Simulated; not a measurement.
# ZnCl2, revPBE: a self-consistent calculation at fixed positions

Program: an electronic-structure code (development build), plane waves with its own PAW datasets. The cell is a known structure type with other elements put in, at an estimated volume. It was generated, and needn't be a real material.

## Input

Lengths are in Å, energies in eV and positions fractional. Keys for the starting density, mixing and convergence are left out.

```yaml
crystal:
  lattice:
    - [3.800546, 0.0, 0.0]
    - [-1.900273, 3.29137, 0.0]
    - [0.0, -2.194243, 6.053078]
  atoms:
    - { symbol: Zn, position: [0.0, 0.0, 0.0] }
    - { symbol: Cl, position: [0.25, 0.5, 0.75] }
    - { symbol: Cl, position: [0.75, 0.5, 0.25] }
kpoints:
  mp_grid: { grid: [6, 6, 3], shift: [0.0, 0.0, 0.0] }
magnetization:
  spin_polarized: false
scf:
  occupations: { method: fermi_dirac, width: 0.1251 }
  lower_state_search: "off"
hamiltonian:
  pseudopotentials: { kind: paw }
  xc: revpbe
basis:
  ecutwfc: 420
```

## Result

- Free energy: -5490.2036 eV per cell, -1830.0679 eV per atom (its zero depends on the PAW datasets)
- Energy extrapolated to zero smearing: -5490.2036 eV per cell
- Valence electrons: 26
- k-points at the start of the run: 34
- Spin: not polarised

Electrons near each atom are the smooth valence density's integral over a sphere (radii in Å: Zn 1.40, Cl 1.28). The spheres may overlap, only waves up to 11 Å⁻¹ are summed, and the values aren't ionic charges.

| Atom | Electrons |
|---|---|
| Zn 1 | 10.75 |
| Cl 2 | 6.14 |
| Cl 3 | 6.14 |

Long-wave Fourier components of the smooth valence density, as the integral over the cell of the density times exp(-iG·r), in electrons:

| h k l | d, Å | Re | Im |
|---|---|---|---|
| 0 0 1 | 6.053 | 10.6 | 0.00 |
| 1 0 0 | 3.239 | 8.62 | 0.00 |
| 1 -1 0 | 3.239 | 8.62 | 0.00 |
| 0 1 -1 | 3.239 | 8.62 | 0.00 |
| 0 1 0 | 3.094 | 1.16 | 0.00 |
| 1 0 -1 | 3.094 | 1.16 | 0.00 |
| 1 -1 1 | 3.094 | 1.16 | 0.00 |
| 0 0 2 | 3.026 | 1.34 | 0.00 |
| 0 1 -2 | 2.665 | 13.6 | 0.00 |
| 1 0 1 | 2.665 | 13.6 | 0.00 |
| 1 -1 -1 | 2.665 | 13.6 | 0.00 |
| 0 1 1 | 2.439 | 7.32 | 0.00 |
| 1 0 -2 | 2.439 | 7.32 | 0.00 |
| 1 -1 2 | 2.439 | 7.32 | 0.00 |

This state isn't known to be the ground state.
